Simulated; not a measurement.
# S16Mg4Sc8, r2SCAN: a self-consistent calculation at fixed positions

Program: an electronic-structure code (development build), plane waves with its own PAW datasets. The cell is strained, with displaced atoms. It was generated, and needn't be a real material.

## Input

Lengths are in Å, energies in eV and positions fractional. Keys for the starting density, mixing and convergence are left out.

```yaml
crystal:
  lattice:
    - [-5.407439, 0.018985, 5.40946]
    - [5.38564, -0.009695, 5.387661]
    - [-0.028681, 10.74336, 0.00929]
  atoms:
    - { symbol: S, position: [0.998616, 0.775521, 0.379097] }
    - { symbol: S, position: [0.504788, 0.26222, 0.886271] }
    - { symbol: S, position: [0.273536, 0.000984, 0.13349] }
    - { symbol: S, position: [0.759398, 0.507344, 0.626627] }
    - { symbol: S, position: [0.247316, 0.493402, 0.115147] }
    - { symbol: S, position: [0.774047, 0.999964, 0.612292] }
    - { symbol: S, position: [0.991203, 0.261862, 0.870847] }
    - { symbol: S, position: [0.499749, 0.765611, 0.366526] }
    - { symbol: S, position: [0.225613, 0.006803, 0.611358] }
    - { symbol: S, position: [0.724475, 0.503037, 0.120619] }
    - { symbol: S, position: [0.007097, 0.729403, 0.869648] }
    - { symbol: S, position: [0.505525, 0.234288, 0.364507] }
    - { symbol: S, position: [0.001856, 0.231593, 0.385623] }
    - { symbol: S, position: [0.507554, 0.719183, 0.887605] }
    - { symbol: S, position: [0.222109, 0.509161, 0.636167] }
    - { symbol: S, position: [0.733054, 0.999656, 0.131348] }
    - { symbol: Mg, position: [0.002743, 0.007907, 0.00502] }
    - { symbol: Mg, position: [0.498032, 0.508099, 0.50104] }
    - { symbol: Mg, position: [0.005017, 0.494731, 0.249922] }
    - { symbol: Mg, position: [0.497427, 0.998989, 0.744053] }
    - { symbol: Sc, position: [0.002071, 0.257109, 0.629246] }
    - { symbol: Sc, position: [0.495614, 0.741642, 0.134848] }
    - { symbol: Sc, position: [0.239452, 0.510031, 0.869303] }
    - { symbol: Sc, position: [0.746532, 0.993354, 0.377403] }
    - { symbol: Sc, position: [0.244402, 0.00515, 0.378625] }
    - { symbol: Sc, position: [0.743243, 0.500161, 0.877102] }
    - { symbol: Sc, position: [0.987902, 0.751368, 0.618983] }
    - { symbol: Sc, position: [0.50453, 0.238583, 0.132933] }
kpoints:
  mp_grid: { grid: [3, 3, 2], shift: [0.5, 0.0, 0.0] }
magnetization:
  spin_polarized: false
scf:
  occupations: { method: gaussian, width: 0.1168 }
  lower_state_search: "off"
hamiltonian:
  pseudopotentials: { kind: paw }
  xc: r2scan
basis:
  ecutwfc: 500
```

## Result

- Free energy: -39380.4248 eV per cell, -1406.4437 eV per atom (its zero depends on the PAW datasets)
- Energy extrapolated to zero smearing: -39380.4248 eV per cell
- Valence electrons: 224
- k-points at the start of the run: 10
- Spin: not polarised

Electrons near each atom are the smooth valence density's integral over a sphere (radii in Å: S 1.32, Mg 1.40, Sc 1.40). The spheres may overlap, only waves up to 11 Å⁻¹ are summed, and the values aren't ionic charges.

| Atom | Electrons |
|---|---|
| S 1 | 5.46 |
| S 2 | 5.41 |
| S 3 | 5.45 |
| S 4 | 5.44 |
| S 5 | 5.42 |
| S 6 | 5.48 |
| S 7 | 5.44 |
| S 8 | 5.48 |
| S 9 | 5.46 |
| S 10 | 5.44 |
| S 11 | 5.44 |
| S 12 | 5.45 |
| S 13 | 5.45 |
| S 14 | 5.45 |
| S 15 | 5.48 |
| S 16 | 5.44 |
| Mg 17 | 8.94 |
| Mg 18 | 8.94 |
| Mg 19 | 8.97 |
| Mg 20 | 8.82 |
| Sc 21 | 9.46 |
| Sc 22 | 9.47 |
| Sc 23 | 9.50 |
| Sc 24 | 9.49 |
| Sc 25 | 9.50 |
| Sc 26 | 9.48 |
| Sc 27 | 9.49 |
| Sc 28 | 9.51 |

Long-wave Fourier components of the smooth valence density, as the integral over the cell of the density times exp(-iG·r), in electrons:

| h k l | d, Å | Re | Im |
|---|---|---|---|
| 0 0 1 | 10.743 | -1.50 | -1.56 |
| 1 0 0 | 7.649 | 1.10 | 0.61 |
| 0 1 0 | 7.618 | -0.17 | 0.49 |
| 1 0 1 | 6.245 | -12.5 | 13.5 |
| 0 1 -1 | 6.222 | -13.1 | 12.6 |
| 1 0 -1 | 6.216 | -12.1 | -13.9 |
| 0 1 1 | 6.207 | -13.9 | -15.2 |
| 1 1 0 | 5.399 | -0.52 | -1.02 |
| 1 -1 0 | 5.396 | 0.33 | 1.22 |
| 0 0 2 | 5.372 | -0.10 | -1.12 |
| 1 -1 1 | 4.833 | -2.38 | -0.35 |
| 1 1 1 | 4.827 | 1.30 | 0.11 |
| 1 1 -1 | 4.820 | 1.21 | -0.36 |
| 1 -1 -1 | 4.812 | -2.18 | 0.43 |

This state isn't known to be the ground state.
